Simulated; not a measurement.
# CuGaO2, revPBE0: a self-consistent calculation at fixed positions

Program: an electronic-structure code (development build), plane waves with its own PAW datasets. The cell is a known structure type with other elements put in, then strained and with its atoms displaced. It was generated, and needn't be a real material.

## Input

Lengths are in Å, energies in eV and positions fractional. Keys for the starting density, mixing and convergence are left out.

```yaml
crystal:
  lattice:
    - [1.609803, 2.924434, 0.072402]
    - [-1.639148, 2.941376, 0.038733]
    - [0.062155, -1.85546, 5.49153]
  atoms:
    - { symbol: Cu, position: [0.026661, 0.988844, 0.004547], spin: 1.0 }
    - { symbol: Ga, position: [0.520181, 0.516837, 0.513904] }
    - { symbol: O, position: [0.122401, 0.070187, 0.321611] }
    - { symbol: O, position: [0.889764, 0.8891, 0.66148] }
kpoints:
  mp_grid: { grid: [4, 4, 2], shift: [0, 0, 0] }
magnetization:
  spin_polarized: true
scf:
  occupations: { method: fermi_dirac }
hamiltonian:
  pseudopotentials: { kind: paw }
  xc: revpbe0
basis:
  ecutwfc: 420
```

## Result

The hybrid ran on the mesh above. Its free energy and density were then corrected to a 6×6×3 mesh, by adding the change that a revPBE run showed between the two meshes.

- Free energy: -11549.7182 eV per cell, -2887.4295 eV per atom (its zero depends on the PAW datasets)
- Valence electrons: 44
- k-points at the start of the run: 20
- Spin: collinear, with every site's spin moment under 0.01 μB

Electrons near each atom are the smooth valence density's integral over a sphere (radii in Å: Cu 1.40, Ga 1.40, O 0.95). The spheres may overlap, only waves up to 11 Å⁻¹ are summed, and the values aren't ionic charges.

| Atom | Electrons |
|---|---|
| Cu 1 | 19.06 |
| Ga 2 | 12.00 |
| O 3 | 5.74 |
| O 4 | 5.72 |

Long-wave Fourier components of the smooth valence density, as the integral over the cell of the density times exp(-iG·r), in electrons:

| h k l | d, Å | Re | Im |
|---|---|---|---|
| 0 0 1 | 5.525 | 0.80 | 0.14 |
| 1 1 -1 | 2.868 | 11.9 | 0.52 |
| 0 1 0 | 2.813 | 12.7 | 2.84 |
| 1 0 0 | 2.805 | 11.8 | -1.51 |
| 1 1 0 | 2.796 | 24.7 | -3.14 |
| 0 0 2 | 2.762 | 18.1 | -2.75 |
| 0 1 -1 | 2.699 | 22.7 | 1.25 |
| 1 0 -1 | 2.648 | 23.8 | -2.39 |
| 1 0 1 | 2.376 | 13.3 | -4.30 |
| 1 1 -2 | 2.352 | 13.6 | -0.88 |
| 0 1 1 | 2.351 | 14.1 | -2.14 |
| 1 1 1 | 2.237 | -1.56 | -0.12 |
| 0 1 -2 | 2.163 | -1.37 | 0.89 |
| 1 0 -2 | 2.115 | -1.57 | -0.79 |

This state isn't known to be the ground state.
